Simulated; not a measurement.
# Ba2Sn2Cu4Se8, PBE: a self-consistent calculation at fixed positions

Program: an electronic-structure code (development build), plane waves with its own PAW datasets. The cell is a slab in vacuum. It was generated, and needn't be a real material.

## Input

Lengths are in Å, energies in eV and positions fractional. Keys for the starting density, mixing and convergence are left out.

```yaml
crystal:
  lattice:
    - [6.525552, 0.0, 0.0]
    - [-2.813979, 5.9569, 0.0]
    - [0.0, 0.0, 18.874791]
  atoms:
    - { symbol: Ba, position: [0.637336, 0.652805, 0.237278] }
    - { symbol: Ba, position: [0.596375, 0.666371, 0.541111] }
    - { symbol: Sn, position: [0.369416, 0.081942, 0.090977] }
    - { symbol: Sn, position: [0.039316, 0.386248, 0.384033] }
    - { symbol: Cu, position: [0.000114, 0.439667, 0.162715] }
    - { symbol: Cu, position: [0.421957, 0.037072, 0.315869] }
    - { symbol: Cu, position: [0.005864, 0.435103, 0.013231] }
    - { symbol: Cu, position: [0.401918, 0.039387, 0.459206] }
    - { symbol: Se, position: [0.613856, 0.139347, 0.193674] }
    - { symbol: Se, position: [0.122025, 0.647543, 0.282021] }
    - { symbol: Se, position: [0.607336, 0.179039, 0.580101] }
    - { symbol: Se, position: [0.098864, 0.668969, 0.494006] }
    - { symbol: Se, position: [0.319853, 0.446907, 0.091374] }
    - { symbol: Se, position: [0.416486, 0.340536, 0.39001] }
    - { symbol: Se, position: [0.97111, 0.768026, 0.088076] }
    - { symbol: Se, position: [0.726076, 0.995667, 0.395748] }
kpoints:
  mp_grid: { grid: [3, 3, 1], shift: [0.0, 0.5, 0.0] }
magnetization:
  spin_polarized: false
scf:
  occupations: { method: fermi_dirac }
  lower_state_search: "off"
hamiltonian:
  pseudopotentials: { kind: paw }
  xc: pbe
basis:
  ecutwfc: 420
```

## Result

- Free energy: -94208.2780 eV per cell, -5888.0174 eV per atom (its zero depends on the PAW datasets)
- Energy extrapolated to zero smearing: -94208.1245 eV per cell
- Valence electrons: 252
- k-points at the start of the run: 5
- Spin: not polarised

Electrons near each atom are the smooth valence density's integral over a sphere (radii in Å: Ba 1.40, Sn 1.40, Cu 1.40, Se 1.40). The spheres may overlap, only waves up to 11 Å⁻¹ are summed, and the values aren't ionic charges.

| Atom | Electrons |
|---|---|
| Ba 1 | 7.31 |
| Ba 2 | 7.29 |
| Sn 3 | 12.32 |
| Sn 4 | 12.28 |
| Cu 5 | 18.39 |
| Cu 6 | 18.42 |
| Cu 7 | 18.06 |
| Cu 8 | 18.51 |
| Se 9 | 15.14 |
| Se 10 | 15.10 |
| Se 11 | 14.83 |
| Se 12 | 14.95 |
| Se 13 | 15.04 |
| Se 14 | 15.11 |
| Se 15 | 14.96 |
| Se 16 | 15.05 |

Long-wave Fourier components of the smooth valence density, as its integral over the cell times exp(-iG·r), in electrons:

| h k l | d, Å | Re | Im |
|---|---|---|---|
| 0 0 1 | 18.875 | -29.8 | -123 |
| 0 0 2 | 9.437 | 37.0 | -15.1 |
| 0 0 3 | 6.292 | -9.09 | -44.7 |
| 0 1 0 | 5.957 | -10.0 | -25.4 |
| 1 0 0 | 5.900 | -8.56 | -24.4 |
| 0 1 1 | 5.681 | -48.0 | 5.62 |
| 0 1 -1 | 5.681 | -28.8 | -3.62 |
| 1 0 1 | 5.632 | 27.4 | -4.12 |
| 1 0 -1 | 5.632 | 66.3 | -5.06 |
| 1 -1 0 | 5.538 | -81.2 | -21.7 |
| 1 -1 1 | 5.314 | 8.58 | 47.9 |
| 1 -1 -1 | 5.314 | 21.2 | -25.6 |
| 0 1 2 | 5.037 | -5.91 | 21.4 |
| 0 1 -2 | 5.037 | -6.41 | -26.8 |

This state isn't known to be the ground state.
